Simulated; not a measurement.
# Ag2La6S4, RPBE with spin-orbit coupling: a self-consistent calculation at fixed positions

Program: an electronic-structure code (development build), plane waves with its own PAW datasets. The cell is a known structure type with other elements put in, at an estimated volume. It was generated, and needn't be a real material.

## Input

Lengths are in Å, energies in eV and positions fractional. Keys for the starting density, mixing and convergence are left out.

```yaml
crystal:
  lattice:
    - [0.0, 0.0, 7.422648]
    - [6.867241, 0.0, 0.0]
    - [3.433621, 6.770906, -3.711324]
  atoms:
    - { symbol: Ag, position: [0.0, 0.0, 0.0] }
    - { symbol: Ag, position: [0.5, 0.0, 0.0] }
    - { symbol: La, position: [0.25, 0.5, 0.0] }
    - { symbol: La, position: [0.75, 0.5, 0.0] }
    - { symbol: S, position: [0.1303, 0.138, 0.2606] }
    - { symbol: S, position: [0.8697, 0.862, 0.7394] }
    - { symbol: S, position: [0.3697, 0.3986, 0.7394] }
    - { symbol: S, position: [0.6303, 0.6014, 0.2606] }
    - { symbol: La, position: [0.4797, 0.7703, 0.4594] }
    - { symbol: La, position: [0.0203, 0.2297, 0.5406] }
    - { symbol: La, position: [0.5203, 0.2297, 0.5406] }
    - { symbol: La, position: [0.9797, 0.7703, 0.4594] }
kpoints:
  mp_grid: { grid: [3, 3, 3], shift: [0.0, 0.0, 0.5] }
magnetization:
  noncollinear: true
  spin_orbit: true
scf:
  occupations: { method: fermi_dirac }
hamiltonian:
  pseudopotentials: { kind: paw_fr }
  xc: rpbe
basis:
  ecutwfc: 420
```

## Result

- Free energy: -56426.0902 eV per cell, -4702.1742 eV per atom (its zero depends on the PAW datasets)
- Energy extrapolated to zero smearing: -56425.9097 eV per cell
- Valence electrons: 128
- k-points at the start of the run: 27 (the crystal's symmetry wasn't imposed)
- Spin: spinor wavefunctions, with every site's spin moment under 0.01 μB

Electrons near each atom are the smooth valence density's integral over a sphere (radii in Å: Ag 1.40, La 1.40, S 1.32). The spheres may overlap, only waves up to 11 Å⁻¹ are summed, and the values aren't ionic charges.

| Atom | Electrons |
|---|---|
| Ag 1 | 17.98 |
| Ag 2 | 17.98 |
| La 3 | 8.21 |
| La 4 | 8.21 |
| S 5 | 5.40 |
| S 6 | 5.40 |
| S 7 | 5.40 |
| S 8 | 5.40 |
| La 9 | 8.27 |
| La 10 | 8.27 |
| La 11 | 8.27 |
| La 12 | 8.27 |

Long-wave Fourier components of the smooth valence density, as its integral over the cell times exp(-iG·r), in electrons:

| h k l | d, Å | Re | Im |
|---|---|---|---|
| 0 0 1 | 6.771 | 17.0 | 0.00 |
| 0 1 1 | 6.125 | 20.3 | 0.00 |
| 0 1 0 | 6.125 | 20.3 | 0.00 |
| 1 1 1 | 4.043 | -15.1 | 0.00 |
| 1 -1 -2 | 4.043 | -15.1 | 0.00 |
| 1 1 -1 | 4.043 | 15.1 | 0.00 |
| 1 -1 0 | 4.043 | 15.1 | 0.00 |
| 0 1 2 | 3.772 | 11.1 | 0.00 |
| 0 1 -1 | 3.772 | 11.1 | 0.00 |
| 2 0 -1 | 3.711 | 10.6 | 0.00 |
| 0 2 1 | 3.434 | 44.2 | 0.00 |
| 0 0 2 | 3.385 | 41.0 | 0.00 |
| 2 0 0 | 3.255 | 34.4 | 0.00 |
| 2 0 -2 | 3.255 | 34.4 | 0.00 |

This state isn't known to be the ground state.
